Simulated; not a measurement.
# SeCd2O2, BLYP: a self-consistent calculation at fixed positions

Program: an electronic-structure code (development build), plane waves with its own PAW datasets. The cell is a known structure type with other elements put in, then strained and with its atoms displaced. It was generated, and needn't be a real material.

## Input

Lengths are in Å, energies in eV and positions fractional. Keys for the starting density, mixing and convergence are left out.

```yaml
crystal:
  lattice:
    - [-0.03204, 3.672551, 0.007725]
    - [3.569024, -0.03204, -0.040874]
    - [1.83264, 1.808132, -5.649564]
  atoms:
    - { symbol: Se, position: [0.996012, 0.003004, 0.005412] }
    - { symbol: Cd, position: [0.334907, 0.351598, 0.301281] }
    - { symbol: Cd, position: [0.634124, 0.650496, 0.719707] }
    - { symbol: O, position: [0.518602, 0.987006, 0.998287] }
    - { symbol: O, position: [0.982628, 0.496982, 0.005427] }
kpoints:
  mp_grid: { grid: [5, 5, 3], shift: [0.0, 0.0, 0.0] }
magnetization:
  spin_polarized: false
scf:
  occupations: { method: methfessel_paxton, width: 0.1363 }
  lower_state_search: "off"
hamiltonian:
  pseudopotentials: { kind: paw }
  xc: blyp
basis:
  ecutwfc: 420
```

## Result

- Free energy: -23151.2883 eV per cell, -4630.2577 eV per atom (its zero depends on the PAW datasets)
- Energy extrapolated to zero smearing: -23151.2881 eV per cell
- Valence electrons: 68
- k-points at the start of the run: 38
- Spin: not polarised

Electrons near each atom are the smooth valence density's integral over a sphere (radii in Å: Se 1.40, Cd 1.40, O 0.95). The spheres may overlap, only waves up to 11 Å⁻¹ are summed, and the values aren't ionic charges.

| Atom | Electrons |
|---|---|
| Se 1 | 16.78 |
| Cd 2 | 18.68 |
| Cd 3 | 18.70 |
| O 4 | 5.90 |
| O 5 | 5.95 |

Long-wave Fourier components of the smooth valence density, as its integral over the cell times exp(-iG·r), in electrons:

| h k l | d, Å | Re | Im |
|---|---|---|---|
| 0 0 1 | 5.632 | 16.0 | -0.02 |
| 1 0 0 | 3.495 | -5.45 | -0.34 |
| 1 0 1 | 3.487 | -6.74 | 0.14 |
| 0 1 1 | 3.424 | -6.66 | 1.23 |
| 0 1 0 | 3.379 | -5.44 | 0.20 |
| 0 0 2 | 2.816 | -3.47 | 2.06 |
| 1 0 -1 | 2.630 | 32.2 | 5.38 |
| 1 0 2 | 2.620 | 31.9 | -0.64 |
| 0 1 2 | 2.616 | 31.6 | -3.28 |
| 1 -1 0 | 2.582 | 25.9 | 3.30 |
| 0 1 -1 | 2.557 | 31.7 | 1.54 |
| 1 1 1 | 2.537 | 25.5 | 0.00 |
| 1 -1 -1 | 2.364 | -3.82 | 0.03 |
| 1 -1 1 | 2.330 | -3.81 | 0.34 |

This state isn't known to be the ground state.
